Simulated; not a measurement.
# GdPd2Al3, PBE: a self-consistent calculation at fixed positions

Program: an electronic-structure code (development build), plane waves with its own PAW datasets. The cell is strained, with displaced atoms. It was generated, and needn't be a real material.

## Input

Lengths are in Å, energies in eV and positions fractional. Keys for the starting density, mixing and convergence are left out.

```yaml
crystal:
  lattice:
    - [5.463017, -0.059905, 0.10265]
    - [-2.783387, 4.80701, -0.032224]
    - [0.079839, 0.017155, 4.150117]
  atoms:
    - { symbol: Gd, position: [0.06243, 0.934943, 0.944089] }
    - { symbol: Pd, position: [0.327727, 0.661009, 0.953372] }
    - { symbol: Pd, position: [0.628497, 0.336047, 0.987522] }
    - { symbol: Al, position: [0.498364, 0.970562, 0.531115] }
    - { symbol: Al, position: [0.468664, 0.435392, 0.486572] }
    - { symbol: Al, position: [0.928589, 0.458033, 0.565075] }
kpoints:
  mp_grid: { grid: [4, 4, 4], shift: [0.5, 0.5, 0.0] }
magnetization:
  spin_polarized: true
scf:
  occupations: { method: gaussian, width: 0.0189 }
hamiltonian:
  pseudopotentials: { kind: paw }
  xc: pbe
basis:
  ecutwfc: 420
```

## Result

- Free energy: -24892.4131 eV per cell, -4148.7355 eV per atom (its zero depends on the PAW datasets)
- Energy extrapolated to zero smearing: -24892.4129 eV per cell
- Valence electrons: 63
- k-points at the start of the run: 32
- Spin: collinear
- Total spin moment of the cell: about 7.2 μB

Electrons near each atom are the smooth valence density's integral over a sphere (radii in Å: Gd 1.40, Pd 1.40, Al 1.40). The spheres may overlap, only waves up to 11 Å⁻¹ are summed, and the values aren't ionic charges. The spin moments are the program's own, from other spheres that don't overlap.

| Atom | Electrons | Spin moment, μB |
|---|---|---|
| Gd 1 | 15.89 | 6.90 |
| Pd 2 | 17.56 | 0.01 |
| Pd 3 | 17.72 | 0.01 |
| Al 4 | 2.47 | 0.00 |
| Al 5 | 2.46 | 0.00 |
| Al 6 | 2.59 | 0.00 |

Long-wave Fourier components of the smooth valence density, as its integral over the cell times exp(-iG·r), in electrons:

| h k l | d, Å | Re | Im |
|---|---|---|---|
| 1 -1 0 | 4.785 | -3.34 | -12.0 |
| 0 1 0 | 4.776 | -4.29 | 4.68 |
| 1 0 0 | 4.695 | -6.18 | -7.37 |
| 0 0 1 | 4.148 | 36.3 | 10.5 |
| 1 -1 1 | 3.180 | -0.74 | -8.74 |
| 1 0 1 | 3.167 | 0.11 | -4.31 |
| 0 1 1 | 3.145 | -6.15 | 4.80 |
| 0 1 -1 | 3.118 | 1.12 | 2.85 |
| 1 -1 -1 | 3.090 | -1.99 | -8.74 |
| 1 0 -1 | 3.053 | -7.33 | -6.59 |
| 1 -2 0 | 2.777 | 24.5 | -6.09 |
| 2 -1 0 | 2.729 | 23.4 | -3.53 |
| 1 1 0 | 2.724 | 30.3 | 3.11 |
| 2 -2 0 | 2.393 | -12.8 | -11.7 |

This state isn't known to be the ground state.
